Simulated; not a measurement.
# Sb4K2, PBE: a self-consistent calculation at fixed positions

Program: an electronic-structure code (development build), plane waves with its own PAW datasets. The cell is a known structure type with other elements put in, then strained and with its atoms displaced. It was generated, and needn't be a real material.

## Input

Lengths are in Å, energies in eV and positions fractional. Keys for the starting density, mixing and convergence are left out.

```yaml
crystal:
  lattice:
    - [-0.005558, 3.955376, 0.000833]
    - [5.565628, -1.985523, 0.007925]
    - [-1.040487, 1.977478, -7.826149]
  atoms:
    - { symbol: Sb, position: [0.16395, 0.259798, 0.967635] }
    - { symbol: Sb, position: [0.868175, 0.714547, 0.042236] }
    - { symbol: K, position: [0.826781, 0.322192, 0.707721] }
    - { symbol: K, position: [0.184917, 0.645475, 0.296575] }
    - { symbol: Sb, position: [0.603627, 0.784716, 0.583258] }
    - { symbol: Sb, position: [0.365299, 0.17005, 0.405326] }
kpoints:
  mp_grid: { grid: [5, 3, 3], shift: [0.0, 0.5, 0.0] }
magnetization:
  spin_polarized: false
scf:
  occupations: { method: fermi_dirac }
  lower_state_search: "off"
hamiltonian:
  pseudopotentials: { kind: paw }
  xc: pbe
basis:
  ecutwfc: 420
```

## Result

- Free energy: -29009.4100 eV per cell, -4834.9017 eV per atom (its zero depends on the PAW datasets)
- Energy extrapolated to zero smearing: -29009.3236 eV per cell
- Valence electrons: 78
- k-points at the start of the run: 23
- Spin: not polarised

Electrons near each atom are the smooth valence density's integral over a sphere (radii in Å: Sb 1.40, K 1.40). The spheres may overlap, only waves up to 11 Å⁻¹ are summed, and the values aren't ionic charges.

| Atom | Electrons |
|---|---|
| Sb 1 | 13.03 |
| Sb 2 | 13.03 |
| K 3 | 8.08 |
| K 4 | 8.13 |
| Sb 5 | 13.00 |
| Sb 6 | 12.98 |

Long-wave Fourier components of the smooth valence density, as its integral over the cell times exp(-iG·r), in electrons:

| h k l | d, Å | Re | Im |
|---|---|---|---|
| 0 0 1 | 7.825 | -1.00 | -1.60 |
| 0 1 0 | 5.513 | -2.42 | 0.21 |
| 0 1 -1 | 4.819 | -13.3 | -1.56 |
| 0 1 1 | 4.249 | -3.11 | -1.96 |
| 0 0 2 | 3.913 | 17.8 | -0.22 |
| 1 -1 1 | 3.662 | -1.69 | -2.80 |
| 1 0 0 | 3.656 | 2.34 | -2.90 |
| 1 -1 0 | 3.589 | 10.4 | -1.33 |
| 1 0 1 | 3.583 | 9.25 | -0.77 |
| 0 1 -2 | 3.412 | -14.5 | -1.26 |
| 1 -1 2 | 3.098 | 31.5 | -2.18 |
| 1 0 -1 | 3.096 | 32.6 | 0.42 |
| 0 1 2 | 3.008 | 22.7 | 3.83 |
| 1 -1 -1 | 2.970 | 19.3 | -2.70 |

This state isn't known to be the ground state.
